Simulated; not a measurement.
# Os2B4, a composed functional: a self-consistent calculation at fixed positions

Program: an electronic-structure code (development build), plane waves with its own PAW datasets. The cell is a known structure type with other elements put in, at an estimated volume. It was generated, and needn't be a real material.

## Input

Lengths are in Å, energies in eV and positions fractional. Keys for the starting density, mixing and convergence are left out.

```yaml
crystal:
  lattice:
    - [0.0, 3.853079, 0.0]
    - [0.0, -1.92654, 3.555157]
    - [3.349903, 1.92654, 0.0]
  atoms:
    - { symbol: Os, position: [0.0, 0.0, 0.0] }
    - { symbol: Os, position: [0.25, 0.5, 0.5] }
    - { symbol: B, position: [0.67, 0.0, 0.66] }
    - { symbol: B, position: [0.33, 0.0, 0.34] }
    - { symbol: B, position: [0.58, 0.5, 0.84] }
    - { symbol: B, position: [0.92, 0.5, 0.16] }
kpoints:
  mp_grid: { grid: [6, 5, 5], shift: [0.5, 0.0, 0.5] }
magnetization:
  spin_polarized: false
scf:
  occupations: { method: fermi_dirac }
  lower_state_search: "off"
hamiltonian:
  pseudopotentials: { kind: paw }
  xc: { exchange: { slater: 0.81, rpbe: 0.19 }, correlation: lyp }
basis:
  ecutwfc: 420
```

## Result

- Free energy: -22761.8340 eV per cell, -3793.6390 eV per atom (its zero depends on the PAW datasets)
- Energy extrapolated to zero smearing: -22761.8333 eV per cell
- Valence electrons: 44
- k-points at the start of the run: 75
- Spin: not polarised

Electrons near each atom are the smooth valence density's integral over a sphere (radii in Å: Os 1.40, B 1.15). The spheres may overlap, only waves up to 11 Å⁻¹ are summed, and the values aren't ionic charges.

| Atom | Electrons |
|---|---|
| Os 1 | 16.27 |
| Os 2 | 16.27 |
| B 3 | 3.49 |
| B 4 | 3.49 |
| B 5 | 3.49 |
| B 6 | 3.49 |

Long-wave Fourier components of the smooth valence density, as the integral over the cell of the density times exp(-iG·r), in electrons:

| h k l | d, Å | Re | Im |
|---|---|---|---|
| 1 0 1 | 3.023 | 7.85 | 7.85 |
| 1 -1 0 | 3.023 | 7.85 | 7.85 |
| 1 -1 1 | 3.023 | 7.85 | -7.85 |
| 1 0 0 | 3.023 | 7.85 | -7.85 |
| 0 1 1 | 2.438 | 12.2 | 0.00 |
| 0 1 -1 | 2.438 | 12.2 | 0.00 |
| 1 -2 0 | 1.933 | 4.35 | -4.35 |
| 1 -2 1 | 1.933 | 4.35 | 4.35 |
| 1 1 1 | 1.933 | 4.35 | -4.35 |
| 1 1 0 | 1.933 | 4.35 | 4.35 |
| 1 -1 -1 | 1.865 | 5.23 | -5.23 |
| 1 0 2 | 1.865 | 5.23 | -5.23 |
| 1 -1 2 | 1.865 | 5.23 | 5.23 |
| 1 0 -1 | 1.865 | 5.23 | 5.23 |

This state isn't known to be the ground state.
